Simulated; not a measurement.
# Bi2Te2P, PBE: a self-consistent calculation at fixed positions

Program: an electronic-structure code (development build), plane waves with its own PAW datasets. The cell is a crystal's, with a point defect. It was generated, and needn't be a real material.

## Input

Lengths are in Å, energies in eV and positions fractional. Keys for the starting density, mixing and convergence are left out.

```yaml
crystal:
  lattice:
    - [4.306185, -0.031227, 0.032087]
    - [-2.180136, 3.795699, -0.034417]
    - [-2.089851, 1.227865, 9.612442]
  atoms:
    - { symbol: Bi, position: [0.156171, 0.779657, 0.575392] }
    - { symbol: Bi, position: [0.58061, 0.327026, 0.776978] }
    - { symbol: Te, position: [0.398341, 0.644506, 0.178346] }
    - { symbol: P, position: [0.838289, 0.247053, 0.402721] }
    - { symbol: Te, position: [0.037497, 0.072785, 0.979291] }
kpoints:
  mp_grid: { grid: [5, 5, 2], shift: [0.5, 0.0, 0.0] }
magnetization:
  spin_polarized: false
scf:
  occupations: { method: gaussian, width: 0.1906 }
  lower_state_search: "off"
hamiltonian:
  pseudopotentials: { kind: paw }
  xc: pbe
basis:
  ecutwfc: 420
```

## Result

- Free energy: -39507.1189 eV per cell, -7901.4238 eV per atom (its zero depends on the PAW datasets)
- Energy extrapolated to zero smearing: -39507.0883 eV per cell
- Valence electrons: 67
- k-points at the start of the run: 26
- Spin: not polarised

Electrons near each atom are the smooth valence density's integral over a sphere (radii in Å: Bi 1.40, Te 1.40, P 1.39). The spheres may overlap, only waves up to 11 Å⁻¹ are summed, and the values aren't ionic charges.

| Atom | Electrons |
|---|---|
| Bi 1 | 12.78 |
| Bi 2 | 12.85 |
| Te 3 | 13.89 |
| P 4 | 4.01 |
| Te 5 | 13.99 |

Long-wave Fourier components of the smooth valence density, as its integral over the cell times exp(-iG·r), in electrons:

| h k l | d, Å | Re | Im |
|---|---|---|---|
| 0 0 1 | 9.633 | 7.67 | 5.85 |
| 0 0 2 | 4.817 | 1.38 | -8.89 |
| 0 1 0 | 3.752 | 0.47 | 2.23 |
| 1 -1 -1 | 3.724 | -4.35 | 11.4 |
| 1 0 0 | 3.692 | 0.10 | -10.2 |
| 1 -1 0 | 3.659 | 1.86 | -1.54 |
| 0 1 1 | 3.648 | 15.3 | -4.94 |
| 1 0 -1 | 3.594 | 4.80 | -1.98 |
| 0 1 -1 | 3.362 | -6.17 | -11.7 |
| 1 0 1 | 3.317 | -5.22 | 3.41 |
| 1 -1 -2 | 3.314 | 1.13 | -4.77 |
| 0 0 3 | 3.211 | -5.36 | 4.98 |
| 1 -1 1 | 3.180 | 36.2 | 8.38 |
| 0 1 2 | 3.150 | 34.6 | 6.52 |

This state isn't known to be the ground state.
